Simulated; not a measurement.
# Nb4Co4B4, PBE: a self-consistent calculation at fixed positions

Program: an electronic-structure code (development build), plane waves with its own PAW datasets. The cell is a known structure type with other elements put in, then strained and with its atoms displaced. It was generated, and needn't be a real material.

## Input

Lengths are in Å, energies in eV and positions fractional. Keys for the starting density, mixing and convergence are left out.

```yaml
crystal:
  lattice:
    - [5.740083, -0.015775, 0.113551]
    - [-0.008996, 3.303248, 0.004983]
    - [0.131766, 0.010139, 6.575887]
  atoms:
    - { symbol: Nb, position: [0.016106, 0.271112, 0.178585] }
    - { symbol: Nb, position: [0.473538, 0.754141, 0.674676] }
    - { symbol: Nb, position: [0.529053, 0.28764, 0.313163] }
    - { symbol: Nb, position: [0.9487, 0.761936, 0.823245] }
    - { symbol: Co, position: [0.150344, 0.261235, 0.56269] }
    - { symbol: Co, position: [0.350575, 0.740527, 0.053849] }
    - { symbol: Co, position: [0.645842, 0.265506, 0.92059] }
    - { symbol: Co, position: [0.875661, 0.740582, 0.443028] }
    - { symbol: B, position: [0.755723, 0.232232, 0.634474] }
    - { symbol: B, position: [0.718297, 0.76359, 0.131005] }
    - { symbol: B, position: [0.273569, 0.259621, 0.882729] }
    - { symbol: B, position: [0.222572, 0.750453, 0.387319] }
kpoints:
  mp_grid: { grid: [3, 5, 3], shift: [0.5, 0.0, 0.0] }
magnetization:
  spin_polarized: false
scf:
  occupations: { method: fermi_dirac }
  lower_state_search: "off"
hamiltonian:
  pseudopotentials: { kind: paw }
  xc: pbe
basis:
  ecutwfc: 420
```

## Result

- Free energy: -39342.9672 eV per cell, -3278.5806 eV per atom (its zero depends on the PAW datasets)
- Energy extrapolated to zero smearing: -39342.8183 eV per cell
- Valence electrons: 132
- k-points at the start of the run: 23
- Spin: not polarised

Electrons near each atom are the smooth valence density's integral over a sphere (radii in Å: Nb 1.40, Co 1.39, B 1.15). The spheres may overlap, only waves up to 11 Å⁻¹ are summed, and the values aren't ionic charges.

| Atom | Electrons |
|---|---|
| Nb 1 | 11.76 |
| Nb 2 | 11.89 |
| Nb 3 | 11.77 |
| Nb 4 | 11.82 |
| Co 5 | 17.62 |
| Co 6 | 17.60 |
| Co 7 | 17.82 |
| Co 8 | 17.65 |
| B 9 | 3.27 |
| B 10 | 3.20 |
| B 11 | 3.14 |
| B 12 | 3.22 |

Long-wave Fourier components of the smooth valence density, as its integral over the cell times exp(-iG·r), in electrons:

| h k l | d, Å | Re | Im |
|---|---|---|---|
| 0 0 1 | 6.572 | -0.23 | 2.53 |
| 1 0 0 | 5.737 | 0.88 | 0.64 |
| 1 0 1 | 4.410 | -20.5 | -0.65 |
| 1 0 -1 | 4.239 | -16.7 | 3.33 |
| 0 1 0 | 3.303 | -5.60 | 0.33 |
| 0 0 2 | 3.286 | 17.9 | 1.47 |
| 0 1 1 | 2.955 | -0.69 | 2.47 |
| 0 1 -1 | 2.948 | 0.69 | -2.42 |
| 1 0 2 | 2.902 | -23.5 | -5.08 |
| 1 -1 0 | 2.869 | 0.51 | -1.28 |
| 2 0 0 | 2.868 | 7.85 | 2.39 |
| 1 1 0 | 2.856 | 1.65 | 1.53 |
| 1 0 -2 | 2.804 | 28.1 | -4.18 |
| 2 0 1 | 2.668 | 6.09 | -1.88 |

This state isn't known to be the ground state.
